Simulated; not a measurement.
# Se2Lu2F2, r2SCAN: a self-consistent calculation at fixed positions

Program: an electronic-structure code (development build), plane waves with its own PAW datasets. The cell is a known structure type with other elements put in, at an estimated volume, with no exact symmetry. It was generated, and needn't be a real material.

## Input

Lengths are in Å, energies in eV and positions fractional. Keys for the starting density, mixing and convergence are left out.

```yaml
crystal:
  lattice:
    - [4.04541148, -0.0169286, 0.03497933]
    - [-2.03736568, 3.58083355, 0.05307484]
    - [-1.95534102, 1.3675545, 8.11386165]
  atoms:
    - { symbol: Se, position: [0.419334, 0.629232, 0.161967] }
    - { symbol: Se, position: [0.568211, 0.406175, 0.803749] }
    - { symbol: Lu, position: [0.458906, 0.418377, 0.505497] }
    - { symbol: F, position: [0.161958, 0.929963, 0.441997] }
    - { symbol: F, position: [0.861366, 0.135181, 0.514424] }
    - { symbol: Lu, position: [0.969481, 0.927351, 0.030876] }
kpoints:
  mp_grid: { grid: [5, 5, 3], shift: [0.0, 0.0, 0.5] }
magnetization:
  spin_polarized: false
scf:
  occupations: { method: fermi_dirac }
  lower_state_search: "off"
hamiltonian:
  pseudopotentials: { kind: paw }
  xc: r2scan
basis:
  ecutwfc: 500
```

## Result

- Free energy: -42072.9428 eV per cell, -7012.1571 eV per atom (its zero depends on the PAW datasets)
- Energy extrapolated to zero smearing: -42072.9428 eV per cell
- Valence electrons: 96
- k-points at the start of the run: 38
- Spin: not polarised

Electrons near each atom are the smooth valence density's integral over a sphere (radii in Å: Se 1.40, Lu 1.40, F 0.96). The spheres may overlap, only waves up to 11 Å⁻¹ are summed, and the values aren't ionic charges.

| Atom | Electrons |
|---|---|
| Se 1 | 15.51 |
| Se 2 | 15.25 |
| Lu 3 | 23.20 |
| F 4 | 6.83 |
| F 5 | 6.79 |
| Lu 6 | 23.01 |

Long-wave Fourier components of the smooth valence density, as its integral over the cell times exp(-iG·r), in electrons:

| h k l | d, Å | Re | Im |
|---|---|---|---|
| 0 0 1 | 8.102 | -0.59 | -4.01 |
| 0 0 2 | 4.051 | 32.8 | -9.27 |
| 0 1 0 | 3.512 | -8.53 | -0.81 |
| 1 -1 -1 | 3.498 | -12.7 | 2.05 |
| 1 0 0 | 3.488 | -14.3 | -2.53 |
| 0 1 1 | 3.463 | 32.8 | 13.9 |
| 1 -1 0 | 3.388 | 44.3 | -8.01 |
| 1 0 -1 | 3.337 | 30.3 | 12.9 |
| 1 0 1 | 3.084 | 8.52 | 0.73 |
| 1 -1 -2 | 3.060 | 7.92 | 1.06 |
| 0 1 -1 | 3.025 | -0.71 | 27.3 |
| 0 1 2 | 2.935 | 27.8 | -3.53 |
| 1 -1 1 | 2.852 | 17.3 | 2.21 |
| 1 0 -2 | 2.797 | 18.5 | -0.31 |

This state isn't known to be the ground state.
